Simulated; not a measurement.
# CaMg2Br2SnF2N2H4, r2SCAN: a self-consistent calculation at fixed positions

Program: an electronic-structure code (development build), plane waves with its own PAW datasets. The cell is a stack of two films. It was generated, and needn't be a real material.

## Input

Lengths are in Å, energies in eV and positions fractional. Keys for the starting density, mixing and convergence are left out.

```yaml
crystal:
  lattice:
    - [5.338422, 0.001354, 0.013546]
    - [-2.219795, 4.612592, -0.006482]
    - [0.025624, -0.001851, 10.095016]
  atoms:
    - { symbol: Ca, position: [0.255201, 0.28801, 0.295354] }
    - { symbol: Mg, position: [0.584866, 0.956681, 0.078071] }
    - { symbol: Mg, position: [0.922185, 0.617423, 0.512423] }
    - { symbol: Br, position: [0.589716, 0.955089, 0.444588] }
    - { symbol: Br, position: [0.920222, 0.622752, 0.150379] }
    - { symbol: Sn, position: [0.37484, 0.279336, 0.922861] }
    - { symbol: F, position: [0.523258, 0.065093, 0.803186] }
    - { symbol: F, position: [0.958208, 0.559199, 0.711617] }
    - { symbol: "N", position: [0.435232, 0.529828, 0.71682] }
    - { symbol: "N", position: [0.042361, 0.084655, 0.795742] }
    - { symbol: H, position: [0.587653, 0.554399, 0.648459] }
    - { symbol: H, position: [0.895219, 0.073092, 0.864683] }
    - { symbol: H, position: [0.459892, 0.71334, 0.749225] }
    - { symbol: H, position: [0.02647, 0.906088, 0.764226] }
kpoints:
  mp_grid: { grid: [4, 4, 2], shift: [0.5, 0.5, 0.5] }
magnetization:
  spin_polarized: false
scf:
  occupations: { method: fermi_dirac }
  lower_state_search: "off"
hamiltonian:
  pseudopotentials: { kind: paw }
  xc: r2scan
basis:
  ecutwfc: 500
```

## Result

- Free energy: -19752.6964 eV per cell, -1410.9069 eV per atom (its zero depends on the PAW datasets)
- Energy extrapolated to zero smearing: -19752.6043 eV per cell
- Valence electrons: 86
- k-points at the start of the run: 16
- Spin: not polarised

Electrons near each atom are the smooth valence density's integral over a sphere (radii in Å: Ca 1.40, Mg 1.40, Br 1.40, Sn 1.40, F 0.96, N 1.02, H 0.66). The spheres may overlap, only waves up to 11 Å⁻¹ are summed, and the values aren't ionic charges.

| Atom | Electrons |
|---|---|
| Ca 1 | 8.24 |
| Mg 2 | 8.72 |
| Mg 3 | 8.74 |
| Br 4 | 6.02 |
| Br 5 | 6.06 |
| Sn 6 | 12.38 |
| F 7 | 6.74 |
| F 8 | 6.68 |
| N 9 | 5.17 |
| N 10 | 5.32 |
| H 11 | 0.96 |
| H 12 | 0.96 |
| H 13 | 1.11 |
| H 14 | 1.13 |

Long-wave Fourier components of the smooth valence density, as its integral over the cell times exp(-iG·r), in electrons:

| h k l | d, Å | Re | Im |
|---|---|---|---|
| 0 0 1 | 10.095 | 6.85 | 12.3 |
| 0 0 2 | 5.048 | -5.73 | 4.95 |
| 1 0 0 | 4.811 | -7.52 | -1.70 |
| 0 1 0 | 4.613 | -0.92 | -5.68 |
| 1 -1 0 | 4.422 | 0.70 | -8.36 |
| 1 0 1 | 4.350 | -13.5 | -6.84 |
| 1 0 -1 | 4.335 | -15.3 | -4.66 |
| 0 1 -1 | 4.196 | 9.34 | -9.47 |
| 0 1 1 | 4.195 | 13.8 | -15.0 |
| 1 -1 1 | 4.057 | 10.9 | 1.88 |
| 1 -1 -1 | 4.044 | -1.17 | 2.14 |
| 1 0 2 | 3.490 | 8.28 | 0.61 |
| 1 0 -2 | 3.475 | -17.0 | 15.7 |
| 0 1 -2 | 3.406 | -15.3 | -1.95 |

This state isn't known to be the ground state.
